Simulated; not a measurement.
# Hg12Ir4, PBE: a self-consistent calculation at fixed positions

Program: an electronic-structure code (development build), plane waves with its own PAW datasets. The cell is a known structure type with other elements put in, at an estimated volume. It was generated, and needn't be a real material.

## Input

Lengths are in Å, energies in eV and positions fractional. Keys for the starting density, mixing and convergence are left out.

```yaml
crystal:
  lattice:
    - [-3.518717, 4.966707, 0.0]
    - [3.518717, 0.0, 10.540963]
    - [3.518717, 4.966707, 0.0]
  atoms:
    - { symbol: Hg, position: [0.2784, 0.0746, 0.4476] }
    - { symbol: Hg, position: [0.7962, 0.0746, 0.9778] }
    - { symbol: Hg, position: [0.9778, 0.4254, 0.7962] }
    - { symbol: Hg, position: [0.4476, 0.4254, 0.2784] }
    - { symbol: Hg, position: [0.7216, 0.9254, 0.5524] }
    - { symbol: Hg, position: [0.2038, 0.9254, 0.0222] }
    - { symbol: Hg, position: [0.0222, 0.5746, 0.2038] }
    - { symbol: Hg, position: [0.5524, 0.5746, 0.7216] }
    - { symbol: Ir, position: [0.04164, 0.08328, 0.20836] }
    - { symbol: Ir, position: [0.20836, 0.41672, 0.04164] }
    - { symbol: Ir, position: [0.95836, 0.91672, 0.79164] }
    - { symbol: Ir, position: [0.79164, 0.58328, 0.95836] }
    - { symbol: Hg, position: [0.3445, 0.25, 0.9055] }
    - { symbol: Hg, position: [0.9055, 0.25, 0.3445] }
    - { symbol: Hg, position: [0.6555, 0.75, 0.0945] }
    - { symbol: Hg, position: [0.0945, 0.75, 0.6555] }
kpoints:
  mp_grid: { grid: [3, 2, 3], shift: [0.5, 0.0, 0.5] }
magnetization:
  spin_polarized: false
scf:
  occupations: { method: fermi_dirac }
  lower_state_search: "off"
hamiltonian:
  pseudopotentials: { kind: paw }
  xc: pbe
basis:
  ecutwfc: 420
```

## Result

- Free energy: -213479.2859 eV per cell, -13342.4554 eV per atom (its zero depends on the PAW datasets)
- Energy extrapolated to zero smearing: -213479.1802 eV per cell
- Valence electrons: 308
- k-points at the start of the run: 8
- Spin: not polarised

Electrons near each atom are the smooth valence density's integral over a sphere (radii in Å: Hg 1.40, Ir 1.40). The spheres may overlap, only waves up to 11 Å⁻¹ are summed, and the values aren't ionic charges.

| Atom | Electrons |
|---|---|
| Hg 1 | 18.88 |
| Hg 2 | 18.88 |
| Hg 3 | 18.88 |
| Hg 4 | 18.88 |
| Hg 5 | 18.88 |
| Hg 6 | 18.88 |
| Hg 7 | 18.88 |
| Hg 8 | 18.88 |
| Ir 9 | 16.90 |
| Ir 10 | 16.90 |
| Ir 11 | 16.90 |
| Ir 12 | 16.90 |
| Hg 13 | 18.99 |
| Hg 14 | 18.99 |
| Hg 15 | 18.99 |
| Hg 16 | 18.99 |

Long-wave Fourier components of the smooth valence density, as its integral over the cell times exp(-iG·r), in electrons:

| h k l | d, Å | Re | Im |
|---|---|---|---|
| 0 0 1 | 5.540 | 49.9 | 0.00 |
| 0 1 1 | 5.540 | -49.9 | 0.00 |
| 1 0 0 | 5.540 | 49.9 | 0.00 |
| 1 -1 0 | 5.540 | 49.9 | 0.00 |
| 0 2 0 | 5.271 | 40.9 | 0.00 |
| 1 1 1 | 4.493 | -33.4 | 0.00 |
| 1 -1 1 | 4.493 | 33.4 | 0.00 |
| 0 1 -1 | 4.447 | 9.74 | 0.00 |
| 0 2 1 | 4.447 | -9.74 | 0.00 |
| 1 1 0 | 4.447 | -9.74 | 0.00 |
| 1 -2 0 | 4.447 | -9.74 | 0.00 |
| 0 2 -1 | 3.399 | 26.0 | 0.00 |
| 1 2 0 | 3.399 | 26.0 | 0.00 |
| 1 -3 0 | 3.399 | 26.0 | 0.00 |

This state isn't known to be the ground state.
